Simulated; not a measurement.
# As2Th, PBEsol: a self-consistent calculation at fixed positions

Program: an electronic-structure code (development build), plane waves with its own PAW datasets. The cell is a known structure type with other elements put in, at an estimated volume. It was generated, and needn't be a real material.

## Input

Lengths are in Å, energies in eV and positions fractional. Keys for the starting density, mixing and convergence are left out.

```yaml
crystal:
  lattice:
    - [0.0, 0.0, 4.554831]
    - [3.229076, 0.0, 0.0]
    - [1.614538, 4.875894, -2.277415]
  atoms:
    - { symbol: As, position: [0.337, 0.663, 0.674] }
    - { symbol: As, position: [0.663, 0.337, 0.326] }
    - { symbol: Th, position: [0.0, 0.0, 0.0] }
kpoints:
  mp_grid: { grid: [4, 6, 4], shift: [0.0, 0.5, 0.0] }
magnetization:
  spin_polarized: false
scf:
  occupations: { method: fermi_dirac, width: 0.0224 }
  lower_state_search: "off"
hamiltonian:
  pseudopotentials: { kind: paw }
  xc: pbesol
basis:
  ecutwfc: 420
```

## Result

- Free energy: -22683.7354 eV per cell, -7561.2451 eV per atom (its zero depends on the PAW datasets)
- Energy extrapolated to zero smearing: -22683.7313 eV per cell
- Valence electrons: 42
- k-points at the start of the run: 30
- Spin: not polarised

Electrons near each atom are the smooth valence density's integral over a sphere (radii in Å: As 1.40, Th 1.40). The spheres may overlap, only waves up to 11 Å⁻¹ are summed, and the values aren't ionic charges.

| Atom | Electrons |
|---|---|
| As 1 | 13.89 |
| As 2 | 13.89 |
| Th 3 | 8.60 |

Long-wave Fourier components of the smooth valence density, as its integral over the cell times exp(-iG·r), in electrons:

| h k l | d, Å | Re | Im |
|---|---|---|---|
| 0 0 1 | 4.876 | -4.10 | 0.00 |
| 1 0 0 | 4.127 | -6.05 | 0.00 |
| 1 0 -1 | 4.127 | -6.05 | 0.00 |
| 0 1 0 | 3.065 | -6.73 | 0.00 |
| 0 1 1 | 3.065 | -6.73 | 0.00 |
| 1 0 1 | 2.646 | 21.1 | 0.00 |
| 1 0 -2 | 2.646 | 21.1 | 0.00 |
| 1 1 0 | 2.634 | 21.0 | 0.00 |
| 1 -1 -1 | 2.634 | 21.0 | 0.00 |
| 0 0 2 | 2.438 | -7.65 | 0.00 |
| 1 1 1 | 2.318 | -5.68 | 0.00 |
| 1 1 -1 | 2.318 | -5.67 | 0.00 |
| 1 -1 0 | 2.318 | -5.67 | 0.00 |
| 1 -1 -2 | 2.318 | -5.68 | 0.00 |

This state isn't known to be the ground state.
